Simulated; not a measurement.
# Ba2B12, r2SCAN: a self-consistent calculation at fixed positions

Program: an electronic-structure code (development build), plane waves with its own PAW datasets. The cell is a slab in vacuum. It was generated, and needn't be a real material.

## Input

Lengths are in Å, energies in eV and positions fractional. Keys for the starting density, mixing and convergence are left out.

```yaml
crystal:
  lattice:
    - [4.221977, 0.0, 0.0]
    - [0.001125, 4.223384, 0.0]
    - [0.0, 0.0, 24.56244774]
  atoms:
    - { symbol: Ba, position: [0.008114, 0.008319, 0.48392536] }
    - { symbol: Ba, position: [0.000842, 0.998971, 0.65394328] }
    - { symbol: B, position: [0.208313, 0.491213, 0.39749095] }
    - { symbol: B, position: [0.21184, 0.498096, 0.56885659] }
    - { symbol: B, position: [0.499356, 0.207175, 0.39710539] }
    - { symbol: B, position: [0.49977, 0.214205, 0.56779194] }
    - { symbol: B, position: [0.79239, 0.494331, 0.39645907] }
    - { symbol: B, position: [0.794203, 0.493128, 0.56888447] }
    - { symbol: B, position: [0.498839, 0.792124, 0.39699105] }
    - { symbol: B, position: [0.498177, 0.79294, 0.5676009] }
    - { symbol: B, position: [0.512289, 0.49583, 0.34605672] }
    - { symbol: B, position: [0.499525, 0.493698, 0.51923232] }
    - { symbol: B, position: [0.501029, 0.50536, 0.44798255] }
    - { symbol: B, position: [0.500522, 0.500816, 0.61848643] }
kpoints:
  mp_grid: { grid: [4, 4, 1], shift: [0.0, 0.0, 0.0] }
magnetization:
  spin_polarized: false
scf:
  occupations: { method: fermi_dirac }
  lower_state_search: "off"
hamiltonian:
  pseudopotentials: { kind: paw }
  xc: r2scan
efield:
  axis: 3
  dipole_correction: true
basis:
  ecutwfc: 500
```

## Result

- Free energy: -13808.3591 eV per cell, -986.3114 eV per atom (its zero depends on the PAW datasets)
- Energy extrapolated to zero smearing: -13808.3385 eV per cell
- Valence electrons: 56
- k-points at the start of the run: 10
- Spin: not polarised

Electrons near each atom are the smooth valence density's integral over a sphere (radii in Å: Ba 1.40, B 1.15). The spheres may overlap, only waves up to 11 Å⁻¹ are summed, and the values aren't ionic charges.

| Atom | Electrons |
|---|---|
| Ba 1 | 7.45 |
| Ba 2 | 7.38 |
| B 3 | 3.44 |
| B 4 | 3.62 |
| B 5 | 3.50 |
| B 6 | 3.66 |
| B 7 | 3.49 |
| B 8 | 3.55 |
| B 9 | 3.43 |
| B 10 | 3.51 |
| B 11 | 2.98 |
| B 12 | 3.61 |
| B 13 | 3.50 |
| B 14 | 3.32 |

Long-wave Fourier components of the smooth valence density, as its integral over the cell times exp(-iG·r), in electrons:

| h k l | d, Å | Re | Im |
|---|---|---|---|
| 0 0 1 | 24.562 | -45.3 | 3.80 |
| 0 0 2 | 12.281 | 20.8 | -3.58 |
| 0 0 3 | 8.188 | 1.37 | 0.04 |
| 0 0 4 | 6.141 | -10.5 | 2.48 |
| 0 0 5 | 4.912 | 7.70 | -1.07 |
| 0 1 0 | 4.223 | -3.36 | -0.64 |
| 1 0 0 | 4.222 | -3.33 | -0.24 |
| 0 1 1 | 4.162 | 3.16 | 5.26 |
| 0 1 -1 | 4.162 | 3.39 | -4.10 |
| 1 0 1 | 4.161 | 3.39 | 5.01 |
| 1 0 -1 | 4.161 | 3.15 | -4.46 |
| 0 0 6 | 4.094 | -1.43 | -2.75 |
| 0 1 2 | 3.994 | -2.23 | -4.99 |
| 0 1 -2 | 3.994 | -2.52 | 4.12 |

This state isn't known to be the ground state.
